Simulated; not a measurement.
# Re2Rb2, a composed functional: a self-consistent calculation at fixed positions

Program: an electronic-structure code (development build), plane waves with its own PAW datasets. The cell is a known structure type with other elements put in, then strained and with its atoms displaced. It was generated, and needn't be a real material.

## Input

Lengths are in Å, energies in eV and positions fractional. Keys for the starting density, mixing and convergence are left out.

```yaml
crystal:
  lattice:
    - [4.197148, -0.016098, 0.012228]
    - [2.12127, -5.90432, 0.021567]
    - [-0.014014, 0.012561, -4.91905]
  atoms:
    - { symbol: Re, position: [0.381586, 0.21467, 0.790501] }
    - { symbol: Re, position: [0.598517, 0.804534, 0.283082] }
    - { symbol: Rb, position: [0.10501, 0.726495, 0.75823] }
    - { symbol: Rb, position: [0.855742, 0.264942, 0.2481] }
kpoints:
  mp_grid: { grid: [5, 3, 4], shift: [0.0, 0.0, 0.5] }
magnetization:
  spin_polarized: false
scf:
  occupations: { method: methfessel_paxton, width: 0.0195 }
  lower_state_search: "off"
hamiltonian:
  pseudopotentials: { kind: paw }
  xc: { exchange: b88, correlation: pbe }
basis:
  ecutwfc: 420
```

## Result

- Free energy: -28357.8361 eV per cell, -7089.4590 eV per atom (its zero depends on the PAW datasets)
- Energy extrapolated to zero smearing: -28357.8362 eV per cell
- Valence electrons: 48
- k-points at the start of the run: 30
- Spin: not polarised

Electrons near each atom are the smooth valence density's integral over a sphere (radii in Å: Re 1.40, Rb 1.40). The spheres may overlap, only waves up to 11 Å⁻¹ are summed, and the values aren't ionic charges.

| Atom | Electrons |
|---|---|
| Re 1 | 13.16 |
| Re 2 | 13.15 |
| Rb 3 | 7.57 |
| Rb 4 | 7.58 |

Long-wave Fourier components of the smooth valence density, as its integral over the cell times exp(-iG·r), in electrons:

| h k l | d, Å | Re | Im |
|---|---|---|---|
| 0 1 0 | 5.896 | 5.46 | -0.49 |
| 0 0 1 | 4.919 | 0.95 | -0.14 |
| 1 1 0 | 3.964 | -10.3 | 0.98 |
| 1 0 0 | 3.945 | -8.33 | -0.05 |
| 0 1 -1 | 3.787 | -8.45 | -2.76 |
| 0 1 1 | 3.768 | 8.04 | -5.61 |
| 1 1 -1 | 3.097 | 15.9 | 3.34 |
| 1 0 -1 | 3.083 | -16.2 | -4.00 |
| 1 1 1 | 3.076 | -16.1 | 1.41 |
| 1 0 1 | 3.072 | 16.2 | -1.10 |
| 0 2 0 | 2.948 | -21.3 | 1.22 |
| 1 2 0 | 2.880 | -1.85 | -1.45 |
| 1 -1 0 | 2.858 | -0.31 | 0.14 |
| 0 2 -1 | 2.534 | -9.04 | -0.92 |

This state isn't known to be the ground state.
